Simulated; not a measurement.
# TlLa3, a composed functional: a self-consistent calculation at fixed positions

Program: an electronic-structure code (development build), plane waves with its own PAW datasets. The cell matches entry 1538087 of the Crystallography Open Database, at 0.975 times its volume per atom.

## Input

Lengths are in Å, energies in eV and positions fractional. Keys for the starting density, mixing and convergence are left out.

```yaml
crystal:
  lattice:
    - [5.087328, 0.0, 0.0]
    - [0.0, 5.087328, 0.0]
    - [0.0, 0.0, 5.087328]
  atoms:
    - { symbol: Tl, position: [0.0, 0.0, 0.0] }
    - { symbol: La, position: [0.0, 0.5, 0.5] }
    - { symbol: La, position: [0.5, 0.0, 0.5] }
    - { symbol: La, position: [0.5, 0.5, 0.0] }
kpoints:
  mp_grid: { grid: [2, 2, 2], shift: [0, 0, 0] }
magnetization:
  spin_polarized: false
scf:
  occupations: { method: gaussian, width: 0.0459 }
hamiltonian:
  pseudopotentials: { kind: paw }
  xc:
    exchange: pbe
    correlation: pbe
    exx: [{ coeff: 0.323, omega: 0.54 }, { coeff: 0.128 }]
basis:
  ecutwfc: 420
```

## Result

The hybrid ran on the mesh above. Its free energy and density were then corrected to a 4×4×4 mesh, by adding the change that a PBE run showed between the two meshes.

- Free energy: -30213.7804 eV per cell, -7553.4451 eV per atom (its zero depends on the PAW datasets)
- Valence electrons: 46
- k-points at the start of the run: 4
- Spin: not polarised

Electrons near each atom are the smooth valence density's integral over a sphere (radii in Å: Tl 1.40, La 1.40). The spheres may overlap, only waves up to 11 Å⁻¹ are summed, and the values aren't ionic charges.

| Atom | Electrons |
|---|---|
| Tl 1 | 11.35 |
| La 2 | 8.24 |
| La 3 | 8.24 |
| La 4 | 8.24 |

Long-wave Fourier components of the smooth valence density, as its integral over the cell times exp(-iG·r), in electrons:

| h k l | d, Å | Re | Im |
|---|---|---|---|
| 0 0 1 | 5.087 | 2.91 | 0.00 |
| 0 1 0 | 5.087 | 2.91 | 0.00 |
| 1 0 0 | 5.087 | 2.91 | 0.00 |
| 0 1 1 | 3.597 | 3.12 | 0.00 |
| 0 1 -1 | 3.597 | 3.12 | 0.00 |
| 1 0 1 | 3.597 | 3.12 | 0.00 |
| 1 0 -1 | 3.597 | 3.12 | 0.00 |
| 1 1 0 | 3.597 | 3.12 | 0.00 |
| 1 -1 0 | 3.597 | 3.12 | 0.00 |
| 1 1 1 | 2.937 | 18.0 | 0.00 |
| 1 1 -1 | 2.937 | 18.0 | 0.00 |
| 1 -1 1 | 2.937 | 18.0 | 0.00 |
| 1 -1 -1 | 2.937 | 18.0 | 0.00 |
| 0 0 2 | 2.544 | 14.1 | 0.00 |

This state isn't known to be the ground state.
